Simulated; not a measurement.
# Zn6P4, PBE: a self-consistent calculation at fixed positions

Program: an electronic-structure code (development build), plane waves with its own PAW datasets. The cell is a slab in vacuum. It was generated, and needn't be a real material.

## Input

Lengths are in Å, energies in eV and positions fractional. Keys for the starting density, mixing and convergence are left out.

```yaml
crystal:
  lattice:
    - [5.943109, 0.0, 0.0]
    - [-0.232739, 5.458882, 0.0]
    - [0.0, 0.0, 21.31820166]
  atoms:
    - { symbol: Zn, position: [0.523338, 0.509796, 0.39872031] }
    - { symbol: Zn, position: [0.509461, 0.044263, 0.40381723] }
    - { symbol: Zn, position: [0.975392, 0.433381, 0.54293591] }
    - { symbol: Zn, position: [0.951917, 0.492222, 0.40617126] }
    - { symbol: Zn, position: [0.022081, 0.993937, 0.52859964] }
    - { symbol: Zn, position: [0.498645, 0.004807, 0.52882942] }
    - { symbol: P, position: [0.264061, 0.231932, 0.46929822] }
    - { symbol: P, position: [0.745733, 0.830729, 0.45550168] }
    - { symbol: P, position: [0.668318, 0.216256, 0.60114081] }
    - { symbol: P, position: [0.266328, 0.725665, 0.60127969] }
kpoints:
  mp_grid: { grid: [3, 4, 1], shift: [0.0, 0.0, 0.0] }
magnetization:
  spin_polarized: false
scf:
  occupations: { method: fermi_dirac, width: 0.0534 }
  lower_state_search: "off"
hamiltonian:
  pseudopotentials: { kind: paw }
  xc: pbe
efield:
  axis: 3
  dipole_correction: true
basis:
  ecutwfc: 420
```

## Result

- Free energy: -22931.0111 eV per cell, -2293.1011 eV per atom (its zero depends on the PAW datasets)
- Energy extrapolated to zero smearing: -22930.9766 eV per cell
- Valence electrons: 92
- k-points at the start of the run: 7
- Spin: not polarised

Electrons near each atom are the smooth valence density's integral over a sphere (radii in Å: Zn 1.40, P 1.39). The spheres may overlap, only waves up to 11 Å⁻¹ are summed, and the values aren't ionic charges.

| Atom | Electrons |
|---|---|
| Zn 1 | 11.15 |
| Zn 2 | 11.48 |
| Zn 3 | 11.17 |
| Zn 4 | 11.00 |
| Zn 5 | 11.40 |
| Zn 6 | 11.74 |
| P 7 | 4.64 |
| P 8 | 4.69 |
| P 9 | 4.25 |
| P 10 | 4.05 |

Long-wave Fourier components of the smooth valence density, as its integral over the cell times exp(-iG·r), in electrons:

| h k l | d, Å | Re | Im |
|---|---|---|---|
| 0 0 1 | 21.318 | -81.4 | -9.39 |
| 0 0 2 | 10.659 | 54.3 | 13.8 |
| 0 0 3 | 7.106 | -21.7 | -10.2 |
| 1 0 0 | 5.938 | -3.34 | 5.07 |
| 1 0 1 | 5.720 | 4.52 | 4.12 |
| 1 0 -1 | 5.720 | -2.51 | -12.2 |
| 0 1 0 | 5.459 | 3.01 | -7.42 |
| 0 0 4 | 5.330 | -4.96 | -1.02 |
| 0 1 1 | 5.288 | -5.17 | 13.8 |
| 0 1 -1 | 5.288 | -4.53 | -0.24 |
| 1 0 2 | 5.187 | -0.89 | -12.3 |
| 1 0 -2 | 5.187 | 10.3 | 15.1 |
| 0 1 2 | 4.859 | 9.67 | -16.6 |
| 0 1 -2 | 4.859 | 9.31 | 6.43 |

This state isn't known to be the ground state.
